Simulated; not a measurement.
# Sr2AgBi2, LDA with spin-orbit coupling: a self-consistent calculation at fixed positions

Program: an electronic-structure code (development build), plane waves with its own PAW datasets. The cell is a crystal's, with a point defect. It was generated, and needn't be a real material.

## Input

Lengths are in Å, energies in eV and positions fractional. Keys for the starting density, mixing and convergence are left out.

```yaml
crystal:
  lattice:
    - [5.038168, -0.012906, -0.01698]
    - [-2.530261, 4.238688, -0.02611]
    - [-0.029531, -0.069484, 8.643407]
  atoms:
    - { symbol: Sr, position: [0.007576, 0.0025, 0.996028] }
    - { symbol: Sr, position: [0.99489, 0.985754, 0.50467] }
    - { symbol: Ag, position: [0.662812, 0.305029, 0.756038] }
    - { symbol: Bi, position: [0.306096, 0.649288, 0.745775] }
    - { symbol: Bi, position: [0.676327, 0.327928, 0.253902] }
kpoints:
  mp_grid: { grid: [4, 4, 2], shift: [0.0, 0.0, 0.5] }
magnetization:
  noncollinear: true
  spin_orbit: true
scf:
  occupations: { method: cold, width: 0.1657 }
hamiltonian:
  pseudopotentials: { kind: paw_fr }
  xc: lda
basis:
  ecutwfc: 420
```

## Result

- Free energy: -38604.6918 eV per cell, -7720.9384 eV per atom (its zero depends on the PAW datasets)
- Energy extrapolated to zero smearing: -38604.6931 eV per cell
- Valence electrons: 69
- k-points at the start of the run: 16
- Spin: spinor wavefunctions, with every site's spin moment under 0.01 μB

Electrons near each atom are the smooth valence density's integral over a sphere (radii in Å: Sr 1.40, Ag 1.40, Bi 1.40). The spheres may overlap, only waves up to 11 Å⁻¹ are summed, and the values aren't ionic charges.

| Atom | Electrons |
|---|---|
| Sr 1 | 7.96 |
| Sr 2 | 7.97 |
| Ag 3 | 18.07 |
| Bi 4 | 13.03 |
| Bi 5 | 12.91 |

Long-wave Fourier components of the smooth valence density, as its integral over the cell times exp(-iG·r), in electrons:

| h k l | d, Å | Re | Im |
|---|---|---|---|
| 0 0 1 | 8.642 | -0.02 | 18.4 |
| 1 -1 0 | 4.339 | -9.14 | -12.4 |
| 0 0 2 | 4.321 | -24.1 | 1.08 |
| 1 0 0 | 4.319 | -3.80 | 12.6 |
| 0 1 0 | 4.232 | -3.94 | -14.7 |
| 1 0 -1 | 3.885 | -5.97 | 6.36 |
| 1 -1 1 | 3.882 | -5.12 | -8.93 |
| 1 -1 -1 | 3.874 | 5.00 | 8.31 |
| 1 0 1 | 3.842 | 5.68 | -6.24 |
| 0 1 -1 | 3.825 | 3.14 | 4.70 |
| 0 1 1 | 3.776 | -2.83 | -6.93 |
| 1 0 -2 | 3.077 | 24.1 | -10.0 |
| 1 -1 2 | 3.066 | 27.9 | 8.69 |
| 1 -1 -2 | 3.058 | 25.0 | 9.95 |

This state isn't known to be the ground state.
